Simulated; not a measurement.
# RuCl6, PBE: a self-consistent calculation at fixed positions

Program: an electronic-structure code (development build), plane waves with its own PAW datasets. The system is an isolated atom, molecule or cluster in a periodic box.

## Input

Lengths are in Å, energies in eV and positions fractional. Keys for the starting density, mixing and convergence are left out.

```yaml
crystal:
  lattice:
    - [14.256354, 0.0, 0.0]
    - [0.0, 14.564011, 0.0]
    - [0.0, 0.0, 14.426146]
  atoms:
    - { symbol: Ru, position: [0.499358485, 0.500025485, 0.498586015] }
    - { symbol: Cl, position: [0.545614612, 0.643634755, 0.540775281] }
    - { symbol: Cl, position: [0.635944266, 0.44585466, 0.551890679] }
    - { symbol: Cl, position: [0.458786414, 0.356365245, 0.463347642] }
    - { symbol: Cl, position: [0.364055734, 0.552789005, 0.447567919] }
    - { symbol: Cl, position: [0.563312138, 0.519333995, 0.359770886] }
    - { symbol: Cl, position: [0.438547597, 0.480675515, 0.640229114] }
kpoints:
  mp_grid: { grid: [1, 1, 1], shift: [0.0, 0.0, 0.0] }
magnetization:
  spin_polarized: false
scf:
  occupations: { method: fermi_dirac, width: 0.0386 }
  lower_state_search: "off"
hamiltonian:
  pseudopotentials: { kind: paw }
  xc: pbe
basis:
  ecutwfc: 420
```

## Result

- Free energy: -12356.7377 eV per cell, -1765.2482 eV per atom (its zero depends on the PAW datasets)
- Energy extrapolated to zero smearing: -12356.6639 eV per cell
- Valence electrons: 58
- k-points at the start of the run: 1
- Spin: not polarised

Electrons near each atom are the smooth valence density's integral over a sphere (radii in Å: Ru 1.40, Cl 1.28). The spheres may overlap, only waves up to 11 Å⁻¹ are summed, and the values aren't ionic charges.

| Atom | Electrons |
|---|---|
| Ru 1 | 15.54 |
| Cl 2 | 6.16 |
| Cl 3 | 6.19 |
| Cl 4 | 6.19 |
| Cl 5 | 6.20 |
| Cl 6 | 6.20 |
| Cl 7 | 6.19 |

Long-wave Fourier components of the smooth valence density, as its integral over the cell times exp(-iG·r), in electrons:

| h k l | d, Å | Re | Im |
|---|---|---|---|
| 0 1 0 | 14.564 | -50.3 | -0.05 |
| 0 0 1 | 14.426 | -50.2 | 0.04 |
| 1 0 0 | 14.256 | -50.0 | 0.21 |
| 0 1 1 | 10.249 | 43.2 | 0.12 |
| 0 1 -1 | 10.249 | 43.0 | 0.04 |
| 1 1 0 | 10.188 | 43.0 | -0.05 |
| 1 -1 0 | 10.188 | 43.3 | -0.19 |
| 1 0 1 | 10.140 | 43.1 | -0.21 |
| 1 0 -1 | 10.140 | 43.4 | -0.13 |
| 1 1 1 | 8.322 | -36.9 | -0.08 |
| 1 1 -1 | 8.322 | -37.0 | 0.07 |
| 1 -1 1 | 8.322 | -37.6 | 0.21 |
| 1 -1 -1 | 8.322 | -36.4 | 0.15 |
| 0 2 0 | 7.282 | 33.1 | 0.08 |

This state isn't known to be the ground state.
